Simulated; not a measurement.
# Os2Si2Be, PBE: a self-consistent calculation at fixed positions

Program: an electronic-structure code (development build), plane waves with its own PAW datasets. The cell is a known structure type with other elements put in, then strained and with its atoms displaced. It was generated, and needn't be a real material.

## Input

Lengths are in Å, energies in eV and positions fractional. Keys for the starting density, mixing and convergence are left out.

```yaml
crystal:
  lattice:
    - [-0.069094, 3.716205, 0.079882]
    - [3.947768, -0.069094, 0.015799]
    - [1.920412, 1.727867, -4.741453]
  atoms:
    - { symbol: Os, position: [0.778985, 0.236677, 0.496722] }
    - { symbol: Os, position: [0.252308, 0.719723, 0.509133] }
    - { symbol: Si, position: [0.417645, 0.39787, 0.267185] }
    - { symbol: Si, position: [0.604935, 0.588849, 0.755129] }
    - { symbol: Be, position: [0.993454, 0.020195, 0.956064] }
kpoints:
  mp_grid: { grid: [5, 5, 4], shift: [0.5, 0.0, 0.0] }
magnetization:
  spin_polarized: false
scf:
  occupations: { method: fermi_dirac }
  lower_state_search: "off"
hamiltonian:
  pseudopotentials: { kind: paw }
  xc: pbe
basis:
  ecutwfc: 420
```

## Result

- Free energy: -24129.5031 eV per cell, -4825.9006 eV per atom (its zero depends on the PAW datasets)
- Energy extrapolated to zero smearing: -24129.4650 eV per cell
- Valence electrons: 42
- k-points at the start of the run: 51
- Spin: not polarised

Electrons near each atom are the smooth valence density's integral over a sphere (radii in Å: Os 1.40, Si 1.40, Be 1.31). The spheres may overlap, only waves up to 11 Å⁻¹ are summed, and the values aren't ionic charges.

| Atom | Electrons |
|---|---|
| Os 1 | 15.68 |
| Os 2 | 15.72 |
| Si 3 | 5.11 |
| Si 4 | 4.76 |
| Be 5 | 1.28 |

Long-wave Fourier components of the smooth valence density, as its integral over the cell times exp(-iG·r), in electrons:

| h k l | d, Å | Re | Im |
|---|---|---|---|
| 0 0 1 | 4.786 | -24.5 | 0.79 |
| 0 1 0 | 3.660 | -3.37 | -0.40 |
| 0 1 1 | 3.636 | -0.79 | 0.21 |
| 1 0 0 | 3.511 | -0.29 | 0.05 |
| 1 0 1 | 3.413 | -1.84 | 0.56 |
| 1 -1 0 | 2.754 | -14.2 | 3.82 |
| 1 1 1 | 2.656 | -14.3 | -0.42 |
| 0 1 -1 | 2.492 | 2.31 | 0.17 |
| 1 0 -1 | 2.471 | -0.90 | 0.09 |
| 0 1 2 | 2.470 | 1.47 | 0.01 |
| 1 -1 -1 | 2.413 | 13.7 | -3.01 |
| 0 0 2 | 2.393 | 12.9 | -0.28 |
| 1 0 2 | 2.371 | 0.86 | -0.08 |
| 1 -1 1 | 2.362 | 13.1 | -3.34 |

This state isn't known to be the ground state.
